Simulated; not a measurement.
# S4GeHgCu2, a composed functional: a self-consistent calculation at fixed positions

Program: an electronic-structure code (development build), plane waves with its own PAW datasets. The cell is a slab in vacuum. It was generated, and needn't be a real material.

## Input

Lengths are in Å, energies in eV and positions fractional. Keys for the starting density, mixing and convergence are left out.

```yaml
crystal:
  lattice:
    - [10.121077, 0.0, 0.0]
    - [1.514424, -5.267848, 0.0]
    - [0.0, 0.0, 14.861312]
  atoms:
    - { symbol: S, position: [0.152463, 0.182705, 0.166155] }
    - { symbol: S, position: [0.522454, 0.000677, 0.108037] }
    - { symbol: S, position: [0.896339, 0.779107, 0.06394] }
    - { symbol: S, position: [0.300606, 0.579384, 0.007562] }
    - { symbol: Ge, position: [0.327297, 0.330941, 0.13631] }
    - { symbol: Hg, position: [0.084941, 0.957858, 0.036879] }
    - { symbol: Cu, position: [0.710551, 0.119518, 0.085081] }
    - { symbol: Cu, position: [0.947752, 0.518538, 0.187625] }
kpoints:
  mp_grid: { grid: [2, 4, 1], shift: [0.5, 0.5, 0.0] }
magnetization:
  spin_polarized: false
scf:
  occupations: { method: fermi_dirac }
  lower_state_search: "off"
hamiltonian:
  pseudopotentials: { kind: paw }
  xc:
    exchange: { pbe: { weight: 1.0, kappa: 0.828, mu: 0.2591 } }
    correlation: lda
basis:
  ecutwfc: 420
```

## Result

- Free energy: -35376.0781 eV per cell, -4422.0098 eV per atom (its zero depends on the PAW datasets)
- Energy extrapolated to zero smearing: -35376.0202 eV per cell
- Valence electrons: 96
- k-points at the start of the run: 4
- Spin: not polarised

Electrons near each atom are the smooth valence density's integral over a sphere (radii in Å: S 1.32, Ge 1.40, Hg 1.40, Cu 1.40). The spheres may overlap, only waves up to 11 Å⁻¹ are summed, and the values aren't ionic charges.

| Atom | Electrons |
|---|---|
| S 1 | 5.41 |
| S 2 | 5.24 |
| S 3 | 5.34 |
| S 4 | 5.17 |
| Ge 5 | 12.97 |
| Hg 6 | 18.59 |
| Cu 7 | 18.38 |
| Cu 8 | 18.23 |

Long-wave Fourier components of the smooth valence density, as its integral over the cell times exp(-iG·r), in electrons:

| h k l | d, Å | Re | Im |
|---|---|---|---|
| 0 0 1 | 14.861 | 69.9 | -52.8 |
| 1 0 0 | 9.727 | 23.2 | -3.35 |
| 1 0 1 | 8.139 | 15.0 | -16.6 |
| 1 0 -1 | 8.139 | 12.7 | 10.5 |
| 0 0 2 | 7.431 | 17.9 | -63.4 |
| 1 0 2 | 5.905 | 2.22 | -12.0 |
| 1 0 -2 | 5.905 | -3.85 | 6.70 |
| 1 1 0 | 5.284 | -4.64 | 21.1 |
| 0 1 0 | 5.268 | 9.32 | -13.1 |
| 1 1 1 | 4.978 | 18.2 | 36.9 |
| 1 1 -1 | 4.978 | -0.89 | 1.33 |
| 0 1 1 | 4.965 | 4.63 | -2.29 |
| 0 1 -1 | 4.965 | 29.7 | -12.7 |
| 0 0 3 | 4.954 | -13.9 | -36.2 |

This state isn't known to be the ground state.
